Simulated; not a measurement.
# Ge2Ca4, a composed functional: a self-consistent calculation at fixed positions

Program: an electronic-structure code (development build), plane waves with its own PAW datasets. The cell matches entry 1535808 of the Crystallography Open Database, at 1.012 times its volume per atom.

## Input

Lengths are in Å, energies in eV and positions fractional. Keys for the starting density, mixing and convergence are left out.

```yaml
crystal:
  lattice:
    - [2.764777, 4.788733, 0.0]
    - [-2.764777, 4.788733, 0.0]
    - [0.0, 0.0, 7.200369]
  atoms:
    - { symbol: Ge, position: [0.3333, 0.3334, 0.276] }
    - { symbol: Ge, position: [0.6666, 0.6667, 0.776] }
    - { symbol: Ca, position: [0.0, 0.0, 0.028] }
    - { symbol: Ca, position: [0.0, 0.0, 0.528] }
    - { symbol: Ca, position: [0.3333, 0.3334, 0.796] }
    - { symbol: Ca, position: [0.6666, 0.6667, 0.296] }
kpoints:
  mp_grid: { grid: [2, 2, 2], shift: [0, 0, 0] }
magnetization:
  spin_polarized: false
scf:
  occupations: { method: gaussian, width: 0.0798 }
hamiltonian:
  pseudopotentials: { kind: paw }
  xc: { preset: r2scan0, exx: 0.066 }
basis:
  ecutwfc: 500
```

## Result

The hybrid ran on the mesh above. Its free energy and density were then corrected to a 4×4×3 mesh, by adding the change that an r2SCAN run showed between the two meshes.

- Free energy: -15894.9239 eV per cell, -2649.1540 eV per atom (its zero depends on the PAW datasets)
- Valence electrons: 68
- k-points at the start of the run: 6
- Spin: not polarised

Electrons near each atom are the smooth valence density's integral over a sphere (radii in Å: Ge 1.40, Ca 1.40). The spheres may overlap, only waves up to 11 Å⁻¹ are summed, and the values aren't ionic charges.

| Atom | Electrons |
|---|---|
| Ge 1 | 12.71 |
| Ge 2 | 12.71 |
| Ca 3 | 8.35 |
| Ca 4 | 8.35 |
| Ca 5 | 8.37 |
| Ca 6 | 8.37 |

Long-wave Fourier components of the smooth valence density, as the integral over the cell of the density times exp(-iG·r), in electrons:

| h k l | d, Å | Re | Im |
|---|---|---|---|
| 0 1 0 | 4.789 | -4.61 | 0.01 |
| 1 0 0 | 4.789 | -4.61 | -0.01 |
| 1 1 0 | 4.789 | -4.60 | 0.00 |
| 0 1 1 | 3.987 | -8.00 | -0.17 |
| 0 1 -1 | 3.987 | 8.00 | -0.18 |
| 1 0 1 | 3.987 | -8.00 | -0.18 |
| 1 0 -1 | 3.987 | 8.00 | -0.17 |
| 1 1 1 | 3.987 | 8.00 | 0.17 |
| 1 1 -1 | 3.987 | -8.00 | 0.17 |
| 0 0 2 | 3.600 | -19.0 | 9.44 |
| 0 1 2 | 2.878 | 23.4 | -9.63 |
| 0 1 -2 | 2.878 | 23.4 | 9.62 |
| 1 0 2 | 2.878 | 23.4 | -9.62 |
| 1 0 -2 | 2.878 | 23.4 | 9.63 |

This state isn't known to be the ground state.
